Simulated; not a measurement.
# CaAl2Ge2, r2SCAN: a self-consistent calculation at fixed positions

Program: an electronic-structure code (development build), plane waves with its own PAW datasets. The cell is strained, with displaced atoms. It was generated, and needn't be a real material.

## Input

Lengths are in Å, energies in eV and positions fractional. Keys for the starting density, mixing and convergence are left out.

```yaml
crystal:
  lattice:
    - [4.127037, -0.000404, -0.004005]
    - [-2.063869, 3.571977, 0.00547]
    - [-0.006884, 0.00688, 7.101491]
  atoms:
    - { symbol: Ca, position: [0.014687, 0.006929, 0.985568] }
    - { symbol: Al, position: [0.338979, 0.63737, 0.660121] }
    - { symbol: Al, position: [0.636774, 0.310453, 0.376829] }
    - { symbol: Ge, position: [0.261562, 0.601369, 0.275381] }
    - { symbol: Ge, position: [0.644563, 0.320391, 0.738259] }
kpoints:
  mp_grid: { grid: [5, 5, 3], shift: [0.0, 0.0, 0.0] }
magnetization:
  spin_polarized: false
scf:
  occupations: { method: fermi_dirac, width: 0.0967 }
  lower_state_search: "off"
hamiltonian:
  pseudopotentials: { kind: paw }
  xc: r2scan
basis:
  ecutwfc: 500
```

## Result

- Free energy: -11510.0868 eV per cell, -2302.0174 eV per atom (its zero depends on the PAW datasets)
- Energy extrapolated to zero smearing: -11510.0734 eV per cell
- Valence electrons: 44
- k-points at the start of the run: 38
- Spin: not polarised

Electrons near each atom are the smooth valence density's integral over a sphere (radii in Å: Ca 1.40, Al 1.40, Ge 1.40). The spheres may overlap, only waves up to 11 Å⁻¹ are summed, and the values aren't ionic charges.

| Atom | Electrons |
|---|---|
| Ca 1 | 8.46 |
| Al 2 | 2.21 |
| Al 3 | 2.20 |
| Ge 4 | 13.21 |
| Ge 5 | 13.37 |

Long-wave Fourier components of the smooth valence density, as its integral over the cell times exp(-iG·r), in electrons:

| h k l | d, Å | Re | Im |
|---|---|---|---|
| 0 0 1 | 7.101 | 2.86 | 1.20 |
| 1 -1 0 | 3.574 | -4.87 | -0.79 |
| 1 0 0 | 3.573 | -2.09 | -2.93 |
| 0 1 0 | 3.572 | -7.77 | -3.78 |
| 0 0 2 | 3.551 | -14.9 | 3.07 |
| 1 -1 -1 | 3.196 | -9.29 | -2.28 |
| 0 1 1 | 3.193 | 22.1 | 3.68 |
| 1 0 -1 | 3.193 | 24.0 | 5.38 |
| 1 0 1 | 3.191 | -10.3 | -4.56 |
| 1 -1 1 | 3.189 | 23.9 | 0.49 |
| 0 1 -1 | 3.188 | -6.46 | -4.43 |
| 1 -1 -2 | 2.522 | 16.2 | 0.49 |
| 0 1 2 | 2.521 | 12.6 | 1.90 |
| 1 0 -2 | 2.520 | 7.00 | -0.40 |

This state isn't known to be the ground state.
